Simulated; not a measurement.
# Ir3NaSb2, r2SCAN: a self-consistent calculation at fixed positions

Program: an electronic-structure code (development build), plane waves with its own PAW datasets. The cell is a known structure type with other elements put in, at an estimated volume. It was generated, and needn't be a real material.

## Input

Lengths are in Å, energies in eV and positions fractional. Keys for the starting density, mixing and convergence are left out.

```yaml
crystal:
  lattice:
    - [3.07675017, 5.32908533, 0.0]
    - [-3.07675017, 5.32908533, 0.0]
    - [0.0, 0.0, 3.64760575]
  atoms:
    - { symbol: Ir, position: [0.5, 0.5, 0.5] }
    - { symbol: Ir, position: [0.5, 0.0, 0.5] }
    - { symbol: Ir, position: [0.0, 0.5, 0.5] }
    - { symbol: Na, position: [0.0, 0.0, 0.0] }
    - { symbol: Sb, position: [0.3333, 0.3334, 0.0] }
    - { symbol: Sb, position: [0.6666, 0.6667, 0.0] }
kpoints:
  mp_grid: { grid: [4, 4, 5], shift: [0.0, 0.0, 0.5] }
magnetization:
  spin_polarized: false
scf:
  occupations: { method: fermi_dirac }
  lower_state_search: "off"
hamiltonian:
  pseudopotentials: { kind: paw }
  xc: r2scan
basis:
  ecutwfc: 500
```

## Result

- Free energy: -50332.1046 eV per cell, -8388.6841 eV per atom (its zero depends on the PAW datasets)
- Energy extrapolated to zero smearing: -50332.0659 eV per cell
- Valence electrons: 90
- k-points at the start of the run: 21
- Spin: not polarised

Electrons near each atom are the smooth valence density's integral over a sphere (radii in Å: Ir 1.40, Na 1.40, Sb 1.40). The spheres may overlap, only waves up to 11 Å⁻¹ are summed, and the values aren't ionic charges.

| Atom | Electrons |
|---|---|
| Ir 1 | 16.19 |
| Ir 2 | 16.19 |
| Ir 3 | 16.19 |
| Na 4 | 8.17 |
| Sb 5 | 13.65 |
| Sb 6 | 13.65 |

Long-wave Fourier components of the smooth valence density, as its integral over the cell times exp(-iG·r), in electrons:

| h k l | d, Å | Re | Im |
|---|---|---|---|
| 0 1 0 | 5.329 | -18.6 | 0.00 |
| 1 0 0 | 5.329 | -18.6 | 0.00 |
| 1 1 0 | 5.329 | -18.6 | 0.00 |
| 0 0 1 | 3.648 | -7.90 | 0.00 |
| 1 -1 0 | 3.077 | 14.3 | 0.01 |
| 1 2 0 | 3.077 | 14.3 | -0.01 |
| 2 1 0 | 3.077 | 14.3 | 0.01 |
| 0 1 1 | 3.010 | 7.75 | 0.00 |
| 0 1 -1 | 3.010 | 7.75 | 0.00 |
| 1 0 1 | 3.010 | 7.75 | 0.00 |
| 1 0 -1 | 3.010 | 7.75 | 0.00 |
| 1 1 1 | 3.010 | 7.76 | 0.00 |
| 1 1 -1 | 3.010 | 7.76 | 0.00 |
| 0 2 0 | 2.664 | 24.7 | 0.01 |

This state isn't known to be the ground state.
